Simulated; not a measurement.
# NiS, r2SCAN +U with spin-orbit coupling: a self-consistent calculation at fixed positions

Program: an electronic-structure code (development build), plane waves with its own PAW datasets. The cell is a known structure type with other elements put in, at an estimated volume. It was generated, and needn't be a real material.

## Input

Lengths are in Å, energies in eV and positions fractional. Keys for the starting density, mixing and convergence are left out.

```yaml
crystal:
  lattice:
    - [0.0, 2.50939101, 2.50939101]
    - [2.50939101, 0.0, 2.50939101]
    - [2.50939101, 2.50939101, 0.0]
  atoms:
    - { symbol: Ni, position: [0.0, 0.0, 0.0] }
    - { symbol: S, position: [0.5, 0.5, 0.5] }
kpoints:
  mp_grid: { grid: [6, 6, 6], shift: [0.0, 0.0, 0.0] }
magnetization:
  noncollinear: true
  spin_orbit: true
scf:
  occupations: { method: fermi_dirac }
hamiltonian:
  pseudopotentials: { kind: paw_fr }
  xc: r2scan
  hubbard:
    projectors: all-electron-ortho-atomic
    sites: [{ species: Ni, l: d, u_eff: 2.59 }]
basis:
  ecutwfc: 500
```

## Result

- Free energy: -6748.3843 eV per cell, -3374.1922 eV per atom (its zero depends on the PAW datasets)
- Energy extrapolated to zero smearing: -6748.3514 eV per cell
- Valence electrons: 24
- k-points at the start of the run: 16
- Spin: spinor wavefunctions, with every site's spin moment under 0.01 μB

Electrons near each atom are the smooth valence density's integral over a sphere (radii in Å: Ni 1.38, S 1.32). The spheres may overlap, only waves up to 11 Å⁻¹ are summed, and the values aren't ionic charges.

| Atom | Electrons |
|---|---|
| Ni 1 | 17.38 |
| S 2 | 5.29 |

Eigenvalues of the Hubbard occupation matrices (spin and orbital together):

- Ni 1 3d: 0.71 0.71 0.71 0.71 0.99 0.99 0.99 0.99 0.99 0.99

Long-wave Fourier components of the smooth valence density, as the integral over the cell of the density times exp(-iG·r), in electrons:

| h k l | d, Å | Re | Im |
|---|---|---|---|
| 0 0 1 | 2.898 | 10.9 | 0.00 |
| 0 1 0 | 2.898 | 10.9 | 0.00 |
| 1 0 0 | 2.898 | 10.9 | 0.00 |
| 1 1 1 | 2.898 | 10.9 | 0.00 |
| 0 1 1 | 2.509 | 14.1 | 0.00 |
| 1 0 1 | 2.509 | 14.1 | 0.00 |
| 1 1 0 | 2.509 | 14.1 | 0.00 |
| 0 1 -1 | 1.774 | 9.86 | 0.00 |
| 1 0 -1 | 1.774 | 9.86 | 0.00 |
| 1 1 2 | 1.774 | 9.86 | 0.00 |
| 1 2 1 | 1.774 | 9.86 | 0.00 |
| 1 -1 0 | 1.774 | 9.86 | 0.00 |
| 2 1 1 | 1.774 | 9.86 | 0.00 |
| 0 1 2 | 1.513 | 8.01 | 0.00 |

A later search on this cell and these settings reached a lower state, so the state above isn't the ground state.
